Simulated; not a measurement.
# Ag2Cd4Ga2S8, a composed functional: a self-consistent calculation at fixed positions

Program: an electronic-structure code (development build), plane waves with its own PAW datasets. The cell is strained, with displaced atoms. It was generated, and needn't be a real material.

## Input

Lengths are in Å, energies in eV and positions fractional. Keys for the starting density, mixing and convergence are left out.

```yaml
crystal:
  lattice:
    - [8.466643, 0.134638, -0.058316]
    - [0.114787, 6.691113, -0.174553]
    - [-0.047296, -0.166051, 6.767134]
  atoms:
    - { symbol: Ag, position: [0.000381, 0.373862, 0.485649] }
    - { symbol: Ag, position: [0.49561, 0.66855, 0.972366] }
    - { symbol: Cd, position: [0.23582, 0.810534, 0.514704] }
    - { symbol: Cd, position: [0.245497, 0.190939, 0.012075] }
    - { symbol: Cd, position: [0.726414, 0.820308, 0.505994] }
    - { symbol: Cd, position: [0.728699, 0.196923, 0.062764] }
    - { symbol: Ga, position: [0.497858, 0.325144, 0.521826] }
    - { symbol: Ga, position: [0.009451, 0.683935, 0.023415] }
    - { symbol: S, position: [0.255544, 0.168968, 0.398038] }
    - { symbol: S, position: [0.250781, 0.836651, 0.90554] }
    - { symbol: S, position: [0.752258, 0.196675, 0.393882] }
    - { symbol: S, position: [0.7443, 0.84348, 0.892581] }
    - { symbol: S, position: [0.981275, 0.675222, 0.341522] }
    - { symbol: S, position: [0.501549, 0.338803, 0.843823] }
    - { symbol: S, position: [0.514032, 0.64564, 0.385486] }
    - { symbol: S, position: [0.001451, 0.34075, 0.890014] }
kpoints:
  mp_grid: { grid: [2, 3, 3], shift: [0.0, 0.5, 0.5] }
magnetization:
  spin_polarized: false
scf:
  occupations: { method: fermi_dirac }
  lower_state_search: "off"
hamiltonian:
  pseudopotentials: { kind: paw }
  xc: { exchange: { slater: 0.6, b88: 0.4 }, correlation: lyp }
basis:
  ecutwfc: 420
```

## Result

- Free energy: -61990.8540 eV per cell, -3874.4284 eV per atom (its zero depends on the PAW datasets)
- Energy extrapolated to zero smearing: -61990.8535 eV per cell
- Valence electrons: 192
- k-points at the start of the run: 10
- Spin: not polarised

Electrons near each atom are the smooth valence density's integral over a sphere (radii in Å: Ag 1.40, Cd 1.40, Ga 1.40, S 1.32). The spheres may overlap, only waves up to 11 Å⁻¹ are summed, and the values aren't ionic charges.

| Atom | Electrons |
|---|---|
| Ag 1 | 18.16 |
| Ag 2 | 18.20 |
| Cd 3 | 18.65 |
| Cd 4 | 18.79 |
| Cd 5 | 18.82 |
| Cd 6 | 18.85 |
| Ga 7 | 12.15 |
| Ga 8 | 12.05 |
| S 9 | 5.26 |
| S 10 | 5.36 |
| S 11 | 5.42 |
| S 12 | 5.24 |
| S 13 | 5.50 |
| S 14 | 5.46 |
| S 15 | 5.35 |
| S 16 | 5.26 |

Long-wave Fourier components of the smooth valence density, as the integral over the cell of the density times exp(-iG·r), in electrons:

| h k l | d, Å | Re | Im |
|---|---|---|---|
| 1 0 0 | 8.463 | -3.44 | -0.57 |
| 0 0 1 | 6.760 | -1.24 | -4.94 |
| 0 1 0 | 6.682 | -4.95 | 1.54 |
| 1 1 0 | 5.329 | -2.43 | -4.90 |
| 1 0 -1 | 5.314 | -15.8 | 5.35 |
| 1 0 1 | 5.250 | -2.41 | -11.3 |
| 1 -1 0 | 5.163 | -4.50 | 4.43 |
| 0 1 -1 | 4.877 | 10.8 | -12.2 |
| 0 1 1 | 4.637 | -5.36 | -15.0 |
| 1 1 -1 | 4.287 | 4.43 | -1.25 |
| 2 0 0 | 4.231 | -11.4 | -12.6 |
| 1 -1 1 | 4.166 | 6.08 | 7.32 |
| 1 1 1 | 4.091 | 11.1 | -0.53 |
| 1 -1 -1 | 4.043 | 9.02 | -8.14 |

This state isn't known to be the ground state.
